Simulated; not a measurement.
# P2Se7VCs, PBEsol +U: a self-consistent calculation at fixed positions

Program: an electronic-structure code (development build), plane waves with its own PAW datasets. The cell is a known structure type with other elements put in, at an estimated volume. It was generated, and needn't be a real material.

## Input

Lengths are in Å, energies in eV and positions fractional. Keys for the starting density, mixing and convergence are left out.

```yaml
crystal:
  lattice:
    - [4.444164, 4.917774, 0.0]
    - [4.444164, -4.917774, 0.0]
    - [0.988164, 0.0, -6.88291]
  atoms:
    - { symbol: P, position: [0.9455, 0.6605, 0.5806] }
    - { symbol: P, position: [0.3395, 0.0545, 0.4194] }
    - { symbol: Se, position: [0.6826, 0.6338, 0.7743] }
    - { symbol: Se, position: [0.3662, 0.3174, 0.2257] }
    - { symbol: Se, position: [0.8561, 0.5295, 0.3352] }
    - { symbol: Se, position: [0.4705, 0.1439, 0.6648] }
    - { symbol: Se, position: [0.1842, 0.5564, 0.7199] }
    - { symbol: Se, position: [0.4436, 0.8158, 0.2801] }
    - { symbol: Se, position: [0.0068, 0.9932, 0.5] }
    - { symbol: V, position: [0.4975, 0.5025, 0.5] }
    - { symbol: Cs, position: [0.89532, 0.10468, 0.0] }
kpoints:
  mp_grid: { grid: [3, 3, 3], shift: [0.5, 0.5, 0.5] }
magnetization:
  spin_polarized: false
scf:
  occupations: { method: fermi_dirac }
  lower_state_search: "off"
hamiltonian:
  pseudopotentials: { kind: paw }
  xc: pbesol
  hubbard:
    projectors: all-electron-ortho-atomic
    sites: [{ species: P, l: p, u_eff: 3.39 }]
basis:
  ecutwfc: 420
```

## Result

- Free energy: -47918.9827 eV per cell, -4356.2712 eV per atom (its zero depends on the PAW datasets)
- Energy extrapolated to zero smearing: -47918.8631 eV per cell
- Valence electrons: 144
- k-points at the start of the run: 10
- Spin: not polarised

Electrons near each atom are the smooth valence density's integral over a sphere (radii in Å: P 1.39, Se 1.40, V 1.40, Cs 1.40). The spheres may overlap, only waves up to 11 Å⁻¹ are summed, and the values aren't ionic charges.

| Atom | Electrons |
|---|---|
| P 1 | 5.65 |
| P 2 | 5.65 |
| Se 3 | 15.24 |
| Se 4 | 15.24 |
| Se 5 | 15.21 |
| Se 6 | 15.21 |
| Se 7 | 15.25 |
| Se 8 | 15.25 |
| Se 9 | 15.25 |
| V 10 | 12.23 |
| Cs 11 | 6.69 |

Eigenvalues of the Hubbard occupation matrices (for one spin):

- P 1 3p: 0.51 0.51 0.52
- P 2 3p: 0.51 0.51 0.52

Long-wave Fourier components of the smooth valence density, as its integral over the cell times exp(-iG·r), in electrons:

| h k l | d, Å | Re | Im |
|---|---|---|---|
| 0 0 1 | 6.883 | -42.5 | 0.00 |
| 0 1 0 | 6.557 | -18.9 | 5.83 |
| 1 0 0 | 6.557 | -18.9 | -5.83 |
| 0 1 1 | 5.021 | -2.99 | -10.2 |
| 1 0 1 | 5.021 | -2.99 | 10.2 |
| 1 -1 0 | 4.918 | 18.6 | -14.5 |
| 0 1 -1 | 4.515 | 6.90 | 0.06 |
| 1 0 -1 | 4.515 | 6.90 | -0.06 |
| 1 1 0 | 4.399 | -8.24 | 0.00 |
| 1 -1 1 | 4.001 | -7.33 | 16.6 |
| 1 -1 -1 | 4.001 | -7.33 | 16.6 |
| 1 1 1 | 3.972 | -23.5 | 0.00 |
| 1 1 -1 | 3.489 | 10.2 | 0.00 |
| 0 0 2 | 3.442 | -29.0 | 0.00 |

This state isn't known to be the ground state.
